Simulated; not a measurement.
# As2Ge2, a composed functional: a self-consistent calculation at fixed positions

Program: an electronic-structure code (development build), plane waves with its own PAW datasets. The cell is strained, with displaced atoms. It was generated, and needn't be a real material.

## Input

Lengths are in Å, energies in eV and positions fractional. Keys for the starting density, mixing and convergence are left out.

```yaml
crystal:
  lattice:
    - [-1.83231, 1.821507, 2.923178]
    - [3.659575, 0.04583, -0.032408]
    - [1.923971, 5.751534, -3.047618]
  atoms:
    - { symbol: As, position: [0.137677, 0.375735, 0.279823] }
    - { symbol: As, position: [0.666087, 0.429032, 0.786235] }
    - { symbol: Ge, position: [0.009472, 0.974123, 0.960666] }
    - { symbol: Ge, position: [0.538472, 0.019341, 0.495661] }
kpoints:
  mp_grid: { grid: [3, 4, 2], shift: [0, 0, 0] }
magnetization:
  spin_polarized: false
scf:
  occupations: { method: cold, width: 0.1936 }
hamiltonian:
  pseudopotentials: { kind: paw }
  xc: { preset: r2scan0, exx: 0.331 }
basis:
  ecutwfc: 500
```

## Result

The hybrid ran on the mesh above. Its free energy and density were then corrected to a 5×6×3 mesh, by adding the change that an r2SCAN run showed between the two meshes.

- Free energy: -18329.3072 eV per cell, -4582.3268 eV per atom (its zero depends on the PAW datasets)
- Valence electrons: 58
- k-points at the start of the run: 14
- Spin: not polarised

Electrons near each atom are the smooth valence density's integral over a sphere (radii in Å: As 1.40, Ge 1.40). The spheres may overlap, only waves up to 11 Å⁻¹ are summed, and the values aren't ionic charges.

| Atom | Electrons |
|---|---|
| As 1 | 14.00 |
| As 2 | 14.23 |
| Ge 3 | 12.92 |
| Ge 4 | 12.85 |

Long-wave Fourier components of the smooth valence density, as its integral over the cell times exp(-iG·r), in electrons:

| h k l | d, Å | Re | Im |
|---|---|---|---|
| 0 0 1 | 6.459 | 0.13 | 2.59 |
| 1 0 0 | 3.432 | 1.86 | 2.98 |
| 0 0 2 | 3.229 | -0.43 | 13.7 |
| 0 1 1 | 3.175 | -4.31 | 3.31 |
| 1 -1 0 | 3.145 | 1.43 | -0.97 |
| 1 0 1 | 3.135 | 0.46 | -8.41 |
| 1 -1 -1 | 3.129 | -1.56 | -10.2 |
| 0 1 0 | 3.082 | 2.86 | -11.2 |
| 1 0 -1 | 2.937 | 31.7 | 9.16 |
| 0 1 2 | 2.663 | 33.7 | 8.41 |
| 1 -1 1 | 2.599 | 35.3 | -4.28 |
| 1 -1 -2 | 2.573 | -3.95 | -5.10 |
| 0 1 -1 | 2.505 | 1.82 | 2.44 |
| 1 0 2 | 2.450 | -2.82 | 4.70 |

This state isn't known to be the ground state.
